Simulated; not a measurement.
# Pt5Eu, a composed functional: a self-consistent calculation at fixed positions

Program: an electronic-structure code (development build), plane waves with its own PAW datasets. The cell is a known structure type with other elements put in, then strained and with its atoms displaced. It was generated, and needn't be a real material.

## Input

Lengths are in Å, energies in eV and positions fractional. Keys for the starting density, mixing and convergence are left out.

```yaml
crystal:
  lattice:
    - [5.457266, 0.127276, -0.092802]
    - [-2.618409, 4.544003, 0.134895]
    - [-0.076683, 0.084434, 4.445621]
  atoms:
    - { symbol: Pt, position: [0.351805, 0.686716, 0.994444] }
    - { symbol: Pt, position: [0.6654, 0.326369, 0.994234] }
    - { symbol: Pt, position: [0.493722, 0.994267, 0.499318] }
    - { symbol: Pt, position: [0.501713, 0.508028, 0.5143] }
    - { symbol: Pt, position: [0.001712, 0.492123, 0.514967] }
    - { symbol: Eu, position: [0.99689, 0.990906, 0.992277] }
kpoints:
  mp_grid: { grid: [4, 4, 4], shift: [0.5, 0.0, 0.5] }
magnetization:
  spin_polarized: false
scf:
  occupations: { method: methfessel_paxton, width: 0.1067 }
hamiltonian:
  pseudopotentials: { kind: paw }
  xc: { exchange: r2scan, correlation: pbe }
basis:
  ecutwfc: 500
```

## Result

- Free energy: -71450.1365 eV per cell, -11908.3561 eV per atom (its zero depends on the PAW datasets)
- Energy extrapolated to zero smearing: -71450.1376 eV per cell
- Valence electrons: 107
- k-points at the start of the run: 32
- Spin: not polarised

Electrons near each atom are the smooth valence density's integral over a sphere (radii in Å: Pt 1.40, Eu 1.40). The spheres may overlap, only waves up to 11 Å⁻¹ are summed, and the values aren't ionic charges.

| Atom | Electrons |
|---|---|
| Pt 1 | 17.14 |
| Pt 2 | 17.11 |
| Pt 3 | 17.20 |
| Pt 4 | 17.17 |
| Pt 5 | 17.05 |
| Eu 6 | 14.57 |

Long-wave Fourier components of the smooth valence density, as its integral over the cell times exp(-iG·r), in electrons:

| h k l | d, Å | Re | Im |
|---|---|---|---|
| 1 0 0 | 4.792 | -17.8 | 0.56 |
| 0 1 0 | 4.601 | -13.9 | 1.76 |
| 1 -1 0 | 4.593 | -16.6 | 1.09 |
| 0 0 1 | 4.441 | -1.42 | 4.16 |
| 1 -1 -1 | 3.275 | 9.80 | -1.43 |
| 1 0 -1 | 3.275 | 9.07 | 1.23 |
| 0 1 1 | 3.260 | 11.8 | -1.48 |
| 1 0 1 | 3.240 | 8.89 | 1.51 |
| 0 1 -1 | 3.134 | 11.5 | 2.54 |
| 1 -1 1 | 3.116 | 9.25 | -1.23 |
| 1 1 0 | 2.730 | 18.0 | -2.94 |
| 2 -1 0 | 2.725 | 18.2 | -0.64 |
| 1 -2 0 | 2.620 | 17.4 | -1.82 |
| 2 0 0 | 2.396 | 26.2 | 1.31 |

This state isn't known to be the ground state.
